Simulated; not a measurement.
# Gd2O6Co2, PBE +U: a self-consistent calculation at fixed positions

Program: an electronic-structure code (development build), plane waves with its own PAW datasets. The cell is a known structure type with other elements put in, at an estimated volume. It was generated, and needn't be a real material.

## Input

Lengths are in Å, energies in eV and positions fractional. Keys for the starting density, mixing and convergence are left out.

```yaml
crystal:
  lattice:
    - [3.80159303, 0.0, 0.0]
    - [0.0, 3.80159303, 0.0]
    - [0.0, 0.0, 7.60318605]
  atoms:
    - { symbol: Gd, position: [0.0, 0.0, 0.0], spin: 7.0 }
    - { symbol: Gd, position: [0.0, 0.0, 0.5], spin: -7.0 }
    - { symbol: O, position: [0.5, 0.5, 0.0] }
    - { symbol: O, position: [0.5, 0.5, 0.5] }
    - { symbol: O, position: [0.0, 0.5, 0.25] }
    - { symbol: O, position: [0.0, 0.5, 0.75] }
    - { symbol: O, position: [0.5, 0.0, 0.25] }
    - { symbol: O, position: [0.5, 0.0, 0.75] }
    - { symbol: Co, position: [0.5, 0.5, 0.25], spin: 3.0 }
    - { symbol: Co, position: [0.5, 0.5, 0.75], spin: -3.0 }
kpoints:
  mp_grid: { grid: [5, 5, 3], shift: [0.5, 0.5, 0.0] }
magnetization:
  spin_polarized: true
scf:
  occupations: { method: cold, width: 0.1242 }
hamiltonian:
  pseudopotentials: { kind: paw }
  xc: pbe
  hubbard:
    projectors: all-electron-ortho-atomic
    sites:
      - { species: Co, l: d, u: 4.34, j: 0.68 }
      - { species: Gd, l: f, u: 3.57, j: 0.98 }
basis:
  ecutwfc: 420
```

## Result

- Free energy: -32323.2447 eV per cell, -3232.3245 eV per atom (its zero depends on the PAW datasets)
- Energy extrapolated to zero smearing: -32323.2447 eV per cell
- Valence electrons: 106
- k-points at the start of the run: 38 (the crystal's symmetry wasn't imposed)
- Spin: collinear
- Total spin moment of the cell: about 0.0 μB

Electrons near each atom are the smooth valence density's integral over a sphere (radii in Å: Gd 1.40, O 0.95, Co 1.39). The spheres may overlap, only waves up to 11 Å⁻¹ are summed, and the values aren't ionic charges. The spin moments are the program's own, from other spheres that don't overlap.

| Atom | Electrons | Spin moment, μB |
|---|---|---|
| Gd 1 | 15.49 | 6.93 |
| Gd 2 | 15.49 | -6.93 |
| O 3 | 5.70 | -0.01 |
| O 4 | 5.70 | 0.01 |
| O 5 | 5.71 | 0.00 |
| O 6 | 5.71 | 0.00 |
| O 7 | 5.71 | 0.00 |
| O 8 | 5.71 | 0.00 |
| Co 9 | 17.91 | 0.00 |
| Co 10 | 17.91 | 0.00 |

Long-wave Fourier components of the smooth valence density, as the integral over the cell of the density times exp(-iG·r), in electrons:

| h k l | d, Å | Re | Im |
|---|---|---|---|
| 0 1 0 | 3.802 | -13.0 | 0.00 |
| 1 0 0 | 3.802 | -13.0 | 0.00 |
| 0 0 2 | 3.802 | -13.0 | 0.00 |
| 1 1 0 | 2.688 | 33.8 | 0.00 |
| 1 -1 0 | 2.688 | 33.8 | 0.00 |
| 0 1 2 | 2.688 | 33.8 | 0.00 |
| 0 1 -2 | 2.688 | 33.8 | 0.00 |
| 1 0 2 | 2.688 | 33.8 | 0.00 |
| 1 0 -2 | 2.688 | 33.8 | 0.00 |
| 1 1 2 | 2.195 | 14.8 | 0.00 |
| 1 1 -2 | 2.195 | 14.8 | 0.00 |
| 1 -1 2 | 2.195 | 14.8 | 0.00 |
| 1 -1 -2 | 2.195 | 14.8 | 0.00 |
| 0 2 0 | 1.901 | 46.9 | 0.00 |

This state isn't known to be the ground state.
